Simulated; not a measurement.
# Al2LaNi2, a composed functional: a self-consistent calculation at fixed positions

Program: an electronic-structure code (development build), plane waves with its own PAW datasets. The cell is a known structure type with other elements put in, then strained and with its atoms displaced. It was generated, and needn't be a real material.

## Input

Lengths are in Å, energies in eV and positions fractional. Keys for the starting density, mixing and convergence are left out.

```yaml
crystal:
  lattice:
    - [-0.065589, 4.244588, 0.060525]
    - [3.87226, -0.065589, 0.050699]
    - [1.838278, 2.011833, -4.997619]
  atoms:
    - { symbol: Al, position: [0.774303, 0.207793, 0.502661] }
    - { symbol: Al, position: [0.24975, 0.77551, 0.495346] }
    - { symbol: La, position: [0.025021, 0.941455, 0.995524] }
    - { symbol: Ni, position: [0.355223, 0.462038, 0.281899] }
    - { symbol: Ni, position: [0.63244, 0.551031, 0.808535] }
kpoints:
  mp_grid: { grid: [5, 5, 4], shift: [0.0, 0.0, 0.5] }
magnetization:
  spin_polarized: false
scf:
  occupations: { method: cold, width: 0.0665 }
  lower_state_search: "off"
hamiltonian:
  pseudopotentials: { kind: paw }
  xc: { exchange: r2scan, correlation: pbesol }
basis:
  ecutwfc: 500
```

## Result

- Free energy: -19059.7698 eV per cell, -3811.9540 eV per atom (its zero depends on the PAW datasets)
- Energy extrapolated to zero smearing: -19059.7700 eV per cell
- Valence electrons: 53
- k-points at the start of the run: 50
- Spin: not polarised

Electrons near each atom are the smooth valence density's integral over a sphere (radii in Å: Al 1.40, La 1.40, Ni 1.38). The spheres may overlap, only waves up to 11 Å⁻¹ are summed, and the values aren't ionic charges.

| Atom | Electrons |
|---|---|
| Al 1 | 2.37 |
| Al 2 | 2.91 |
| La 3 | 8.33 |
| Ni 4 | 18.14 |
| Ni 5 | 17.77 |

Long-wave Fourier components of the smooth valence density, as its integral over the cell times exp(-iG·r), in electrons:

| h k l | d, Å | Re | Im |
|---|---|---|---|
| 0 0 1 | 5.050 | 6.52 | -0.59 |
| 1 0 0 | 3.954 | -13.6 | -1.75 |
| 1 0 1 | 3.869 | -18.6 | 5.34 |
| 0 1 0 | 3.646 | -23.1 | 3.18 |
| 0 1 1 | 3.582 | -5.39 | 5.41 |
| 1 -1 0 | 2.907 | 24.6 | 0.07 |
| 1 1 1 | 2.813 | 26.6 | -6.26 |
| 1 0 -1 | 2.677 | 20.5 | 5.25 |
| 1 0 2 | 2.599 | 14.2 | -6.82 |
| 0 1 -1 | 2.574 | 7.49 | 2.11 |
| 0 0 2 | 2.525 | -17.5 | 13.4 |
| 1 -1 -1 | 2.520 | -8.68 | -5.91 |
| 1 -1 1 | 2.518 | 17.9 | -4.48 |
| 0 1 2 | 2.507 | 20.9 | -11.7 |

This state isn't known to be the ground state.
